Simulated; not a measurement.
# Cr2P2O8, a composed functional: a self-consistent calculation at fixed positions

Program: an electronic-structure code (development build), plane waves with its own PAW datasets. The cell is disordered. It was generated, and needn't be a real material.

## Input

Lengths are in Å, energies in eV and positions fractional. Keys for the starting density, mixing and convergence are left out.

```yaml
crystal:
  lattice:
    - [4.453647, 0.352995, -0.419271]
    - [0.07694, 4.775165, 0.732346]
    - [-0.128921, -0.140748, 5.51752]
  atoms:
    - { symbol: Cr, position: [0.390285, 0.294974, 0.640118] }
    - { symbol: Cr, position: [0.573362, 0.189042, 0.153373] }
    - { symbol: P, position: [0.962322, 0.983781, 0.525708] }
    - { symbol: P, position: [0.811065, 0.541939, 0.438314] }
    - { symbol: O, position: [0.098155, 0.300645, 0.258914] }
    - { symbol: O, position: [0.214012, 0.881871, 0.244314] }
    - { symbol: O, position: [0.300577, 0.733963, 0.763577] }
    - { symbol: O, position: [0.501502, 0.862653, 0.510296] }
    - { symbol: O, position: [0.23396, 0.58909, 0.069329] }
    - { symbol: O, position: [0.661226, 0.621141, 0.946921] }
    - { symbol: O, position: [0.895104, 0.12291, 0.861206] }
    - { symbol: O, position: [0.987008, 0.485339, 0.816324] }
kpoints:
  mp_grid: { grid: [4, 4, 4], shift: [0.5, 0.0, 0.0] }
magnetization:
  spin_polarized: false
scf:
  occupations: { method: fermi_dirac }
  lower_state_search: "off"
hamiltonian:
  pseudopotentials: { kind: paw }
  xc: { exchange: r2scan, correlation: pbe }
basis:
  ecutwfc: 500
```

## Result

- Free energy: -12795.7852 eV per cell, -1066.3154 eV per atom (its zero depends on the PAW datasets)
- Energy extrapolated to zero smearing: -12795.6036 eV per cell
- Valence electrons: 86
- k-points at the start of the run: 32
- Spin: not polarised

Electrons near each atom are the smooth valence density's integral over a sphere (radii in Å: Cr 1.40, P 1.39, O 0.95). The spheres may overlap, only waves up to 11 Å⁻¹ are summed, and the values aren't ionic charges.

| Atom | Electrons |
|---|---|
| Cr 1 | 12.99 |
| Cr 2 | 12.93 |
| P 3 | 4.74 |
| P 4 | 4.56 |
| O 5 | 5.55 |
| O 6 | 5.45 |
| O 7 | 5.48 |
| O 8 | 5.56 |
| O 9 | 5.38 |
| O 10 | 5.39 |
| O 11 | 5.46 |
| O 12 | 5.44 |

Long-wave Fourier components of the smooth valence density, as its integral over the cell times exp(-iG·r), in electrons:

| h k l | d, Å | Re | Im |
|---|---|---|---|
| 0 0 1 | 5.430 | 3.14 | 2.10 |
| 0 1 0 | 4.771 | -3.34 | -10.7 |
| 1 0 0 | 4.435 | -9.18 | -8.58 |
| 0 1 1 | 3.855 | -9.21 | -7.37 |
| 1 0 -1 | 3.677 | 2.96 | 4.58 |
| 1 1 0 | 3.416 | 0.37 | 6.55 |
| 0 1 -1 | 3.364 | -2.18 | 7.77 |
| 1 0 1 | 3.235 | 4.46 | 6.23 |
| 1 -1 0 | 3.104 | -7.45 | -0.90 |
| 1 -1 -1 | 2.931 | -2.67 | -5.27 |
| 1 1 -1 | 2.894 | 6.86 | 3.01 |
| 1 1 1 | 2.888 | 8.14 | 1.75 |
| 0 0 2 | 2.715 | -8.05 | -9.36 |
| 0 1 2 | 2.512 | -13.1 | 7.10 |

This state isn't known to be the ground state.
